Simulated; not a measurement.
# NaMg15S16, r2SCAN: a self-consistent calculation at fixed positions

Program: an electronic-structure code (development build), plane waves with its own PAW datasets. The cell is a crystal's, with a point defect. It was generated, and needn't be a real material.

## Input

Lengths are in Å, energies in eV and positions fractional. Keys for the starting density, mixing and convergence are left out.

```yaml
crystal:
  lattice:
    - [-5.1956268, 5.1956268, 5.1956268]
    - [5.1956268, -5.1956268, 5.1956268]
    - [5.1956268, 5.1956268, -5.1956268]
  atoms:
    - { symbol: Na, position: [0.0, 0.0, 0.0] }
    - { symbol: Mg, position: [0.0, 0.25, 0.75] }
    - { symbol: Mg, position: [0.0, 0.5, 0.5] }
    - { symbol: Mg, position: [0.0, 0.75, 0.25] }
    - { symbol: Mg, position: [0.25, 0.0, 0.75] }
    - { symbol: Mg, position: [0.25, 0.25, 0.5] }
    - { symbol: Mg, position: [0.25, 0.5, 0.25] }
    - { symbol: Mg, position: [0.25, 0.75, 0.0] }
    - { symbol: Mg, position: [0.5, 0.0, 0.5] }
    - { symbol: Mg, position: [0.5, 0.25, 0.25] }
    - { symbol: Mg, position: [0.5, 0.5, 0.0] }
    - { symbol: Mg, position: [0.5, 0.75, 0.75] }
    - { symbol: Mg, position: [0.75, 0.0, 0.25] }
    - { symbol: Mg, position: [0.75, 0.25, 0.0] }
    - { symbol: Mg, position: [0.75, 0.5, 0.75] }
    - { symbol: Mg, position: [0.75, 0.75, 0.5] }
    - { symbol: S, position: [0.5, 0.5, 0.5] }
    - { symbol: S, position: [0.5, 0.75, 0.25] }
    - { symbol: S, position: [0.5, 0.0, 0.0] }
    - { symbol: S, position: [0.5, 0.25, 0.75] }
    - { symbol: S, position: [0.75, 0.5, 0.25] }
    - { symbol: S, position: [0.748749833, 0.748749833, 0.0], spin: 0.1667 }
    - { symbol: S, position: [0.748749833, 0.0, 0.748749833], spin: 0.1667 }
    - { symbol: S, position: [0.75, 0.25, 0.5] }
    - { symbol: S, position: [0.0, 0.5, 0.0] }
    - { symbol: S, position: [0.0, 0.748749833, 0.748749833], spin: 0.1667 }
    - { symbol: S, position: [0.0, 0.0, 0.5] }
    - { symbol: S, position: [0.0, 0.251250167, 0.251250167], spin: 0.1667 }
    - { symbol: S, position: [0.25, 0.5, 0.75] }
    - { symbol: S, position: [0.25, 0.75, 0.5] }
    - { symbol: S, position: [0.251250167, 0.0, 0.251250167], spin: 0.1667 }
    - { symbol: S, position: [0.251250167, 0.251250167, 0.0], spin: 0.1667 }
kpoints:
  mp_grid: { grid: [3, 3, 3], shift: [0.0, 0.0, 0.0] }
magnetization:
  spin_polarized: true
scf:
  occupations: { method: fermi_dirac }
hamiltonian:
  pseudopotentials: { kind: paw }
  xc: r2scan
basis:
  ecutwfc: 500
```

## Result

- Free energy: -44929.0004 eV per cell, -1404.0313 eV per atom (its zero depends on the PAW datasets)
- Energy extrapolated to zero smearing: -44928.8920 eV per cell
- Valence electrons: 255
- k-points at the start of the run: 4
- Spin: collinear, with every site's spin moment under 0.01 μB

Electrons near each atom are the smooth valence density's integral over a sphere (radii in Å: Na 1.40, Mg 1.40, S 1.32). The spheres may overlap, only waves up to 11 Å⁻¹ are summed, and the values aren't ionic charges.

| Atom | Electrons |
|---|---|
| Na 1 | 8.56 |
| Mg 2 | 8.93 |
| Mg 3 | 8.96 |
| Mg 4 | 8.93 |
| Mg 5 | 8.93 |
| Mg 6 | 8.93 |
| Mg 7 | 8.93 |
| Mg 8 | 8.93 |
| Mg 9 | 8.96 |
| Mg 10 | 8.93 |
| Mg 11 | 8.96 |
| Mg 12 | 8.93 |
| Mg 13 | 8.93 |
| Mg 14 | 8.93 |
| Mg 15 | 8.93 |
| Mg 16 | 8.93 |
| S 17 | 5.51 |
| S 18 | 5.51 |
| S 19 | 5.51 |
| S 20 | 5.51 |
| S 21 | 5.51 |
| S 22 | 5.48 |
| S 23 | 5.48 |
| S 24 | 5.51 |
| S 25 | 5.51 |
| S 26 | 5.48 |
| S 27 | 5.51 |
| S 28 | 5.48 |
| S 29 | 5.51 |
| S 30 | 5.51 |
| S 31 | 5.48 |
| S 32 | 5.48 |

Long-wave Fourier components of the smooth valence density, as its integral over the cell times exp(-iG·r), in electrons:

| h k l | d, Å | Re | Im |
|---|---|---|---|
| 0 0 1 | 7.348 | -0.90 | 0.00 |
| 0 1 0 | 7.348 | -0.90 | 0.00 |
| 0 1 -1 | 7.348 | -0.90 | 0.00 |
| 1 0 0 | 7.348 | -0.90 | 0.00 |
| 1 0 -1 | 7.348 | -0.90 | 0.00 |
| 1 -1 0 | 7.348 | -0.90 | 0.00 |
| 1 1 -1 | 5.196 | -0.49 | 0.00 |
| 1 -1 1 | 5.196 | -0.49 | 0.00 |
| 1 -1 -1 | 5.196 | -0.49 | 0.00 |
| 0 1 1 | 4.242 | -0.70 | 0.00 |
| 0 1 -2 | 4.242 | -0.70 | 0.00 |
| 0 2 -1 | 4.242 | -0.70 | 0.00 |
| 1 0 1 | 4.242 | -0.70 | 0.00 |
| 1 0 -2 | 4.242 | -0.70 | 0.00 |

This state isn't known to be the ground state.
